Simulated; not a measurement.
# Os2Sb4, HSE06: a self-consistent calculation at fixed positions

Program: an electronic-structure code (development build), plane waves with its own PAW datasets. The cell is strained, with displaced atoms. It was generated, and needn't be a real material.

## Input

Lengths are in Å, energies in eV and positions fractional. Keys for the starting density, mixing and convergence are left out.

```yaml
crystal:
  lattice:
    - [5.833554, 0.055952, -0.066179]
    - [0.06298, 6.47778, 0.036366]
    - [-0.035767, 0.017461, 3.11784]
  atoms:
    - { symbol: Os, position: [0.997049, 0.017162, 0.98788] }
    - { symbol: Os, position: [0.581001, 0.485426, 0.516608] }
    - { symbol: Sb, position: [0.235826, 0.338632, 0.002456] }
    - { symbol: Sb, position: [0.82367, 0.623058, 0.005167] }
    - { symbol: Sb, position: [0.696698, 0.148496, 0.488662] }
    - { symbol: Sb, position: [0.303832, 0.864782, 0.481369] }
kpoints:
  mp_grid: { grid: [2, 2, 5], shift: [0, 0, 0] }
magnetization:
  spin_polarized: false
scf:
  occupations: { method: fermi_dirac }
hamiltonian:
  pseudopotentials: { kind: paw }
  xc: hse06
basis:
  ecutwfc: 420
```

## Result

The hybrid ran on the mesh above. Its free energy and density were then corrected to a 3×3×6 mesh, by adding the change that a PBE run showed between the two meshes.

- Free energy: -48723.4466 eV per cell, -8120.5744 eV per atom (its zero depends on the PAW datasets)
- Valence electrons: 92
- k-points at the start of the run: 12
- Spin: not polarised

Electrons near each atom are the smooth valence density's integral over a sphere (radii in Å: Os 1.40, Sb 1.40). The spheres may overlap, only waves up to 11 Å⁻¹ are summed, and the values aren't ionic charges.

| Atom | Electrons |
|---|---|
| Os 1 | 15.34 |
| Os 2 | 15.70 |
| Sb 3 | 13.29 |
| Sb 4 | 13.76 |
| Sb 5 | 13.76 |
| Sb 6 | 13.31 |

Long-wave Fourier components of the smooth valence density, as its integral over the cell times exp(-iG·r), in electrons:

| h k l | d, Å | Re | Im |
|---|---|---|---|
| 0 1 0 | 6.477 | 0.12 | -5.45 |
| 1 0 0 | 5.832 | 0.20 | 5.73 |
| 1 1 0 | 4.376 | 14.3 | -5.21 |
| 1 -1 0 | 4.292 | 13.0 | -10.1 |
| 0 2 0 | 3.238 | 11.4 | -0.96 |
| 0 0 1 | 3.117 | 0.06 | -0.42 |
| 2 0 0 | 2.916 | -13.8 | -1.85 |
| 1 2 0 | 2.855 | 31.8 | 0.42 |
| 0 1 1 | 2.821 | -3.46 | -1.92 |
| 1 -2 0 | 2.808 | -27.6 | 13.1 |
| 0 1 -1 | 2.796 | -4.47 | 0.07 |
| 1 0 -1 | 2.776 | 26.5 | -5.18 |
| 1 0 1 | 2.723 | 24.6 | -4.58 |
| 2 1 0 | 2.678 | -10.5 | 6.09 |

This state isn't known to be the ground state.
